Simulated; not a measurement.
# La3Mg3Au3, PBE: a self-consistent calculation at fixed positions

Program: an electronic-structure code (development build), plane waves with its own PAW datasets. The cell matches entry 7704961 of the Crystallography Open Database, at 0.985 times its volume per atom.

## Input

Lengths are in Å, energies in eV and positions fractional. Keys for the starting density, mixing and convergence are left out.

```yaml
crystal:
  lattice:
    - [7.758444, 0.0, 0.0]
    - [-3.879222, 6.71901, 0.0]
    - [0.0, 0.0, 4.233335]
  atoms:
    - { symbol: La, position: [0.58449, 0.0, 0.0] }
    - { symbol: La, position: [0.41551, 0.41551, 0.0] }
    - { symbol: La, position: [0.0, 0.58449, 0.0] }
    - { symbol: Mg, position: [0.239, 0.0, 0.5] }
    - { symbol: Mg, position: [0.761, 0.761, 0.5] }
    - { symbol: Mg, position: [0.0, 0.239, 0.5] }
    - { symbol: Au, position: [0.3333, 0.6667, 0.5] }
    - { symbol: Au, position: [0.6667, 0.3333, 0.5] }
    - { symbol: Au, position: [0.0, 0.0, 0.0] }
kpoints:
  mp_grid: { grid: [3, 3, 4], shift: [0.0, 0.0, 0.5] }
magnetization:
  spin_polarized: false
scf:
  occupations: { method: fermi_dirac }
  lower_state_search: "off"
hamiltonian:
  pseudopotentials: { kind: paw }
  xc: pbe
basis:
  ecutwfc: 420
```

## Result

- Free energy: -63975.6980 eV per cell, -7108.4109 eV per atom (its zero depends on the PAW datasets)
- Energy extrapolated to zero smearing: -63975.5578 eV per cell
- Valence electrons: 120
- k-points at the start of the run: 8
- Spin: not polarised

Electrons near each atom are the smooth valence density's integral over a sphere (radii in Å: La 1.40, Mg 1.40, Au 1.40). The spheres may overlap, only waves up to 11 Å⁻¹ are summed, and the values aren't ionic charges.

| Atom | Electrons |
|---|---|
| La 1 | 8.22 |
| La 2 | 8.22 |
| La 3 | 8.22 |
| Mg 4 | 9.00 |
| Mg 5 | 9.00 |
| Mg 6 | 9.00 |
| Au 7 | 17.91 |
| Au 8 | 17.91 |
| Au 9 | 17.91 |

Long-wave Fourier components of the smooth valence density, as its integral over the cell times exp(-iG·r), in electrons:

| h k l | d, Å | Re | Im |
|---|---|---|---|
| 0 1 0 | 6.719 | 4.08 | 0.00 |
| 1 0 0 | 6.719 | 4.08 | 0.00 |
| 1 -1 0 | 6.719 | 4.06 | 0.00 |
| 0 0 1 | 4.233 | -20.3 | 0.00 |
| 1 1 0 | 3.879 | 28.5 | -3.86 |
| 1 -2 0 | 3.879 | 28.5 | -3.86 |
| 2 -1 0 | 3.879 | 28.5 | 3.86 |
| 0 1 1 | 3.582 | 14.4 | 0.00 |
| 0 1 -1 | 3.582 | 14.4 | 0.00 |
| 1 0 1 | 3.582 | 14.4 | 0.00 |
| 1 0 -1 | 3.582 | 14.4 | 0.00 |
| 1 -1 1 | 3.582 | 14.5 | 0.00 |
| 1 -1 -1 | 3.582 | 14.5 | 0.00 |
| 0 2 0 | 3.360 | 2.07 | 0.00 |

This state isn't known to be the ground state.
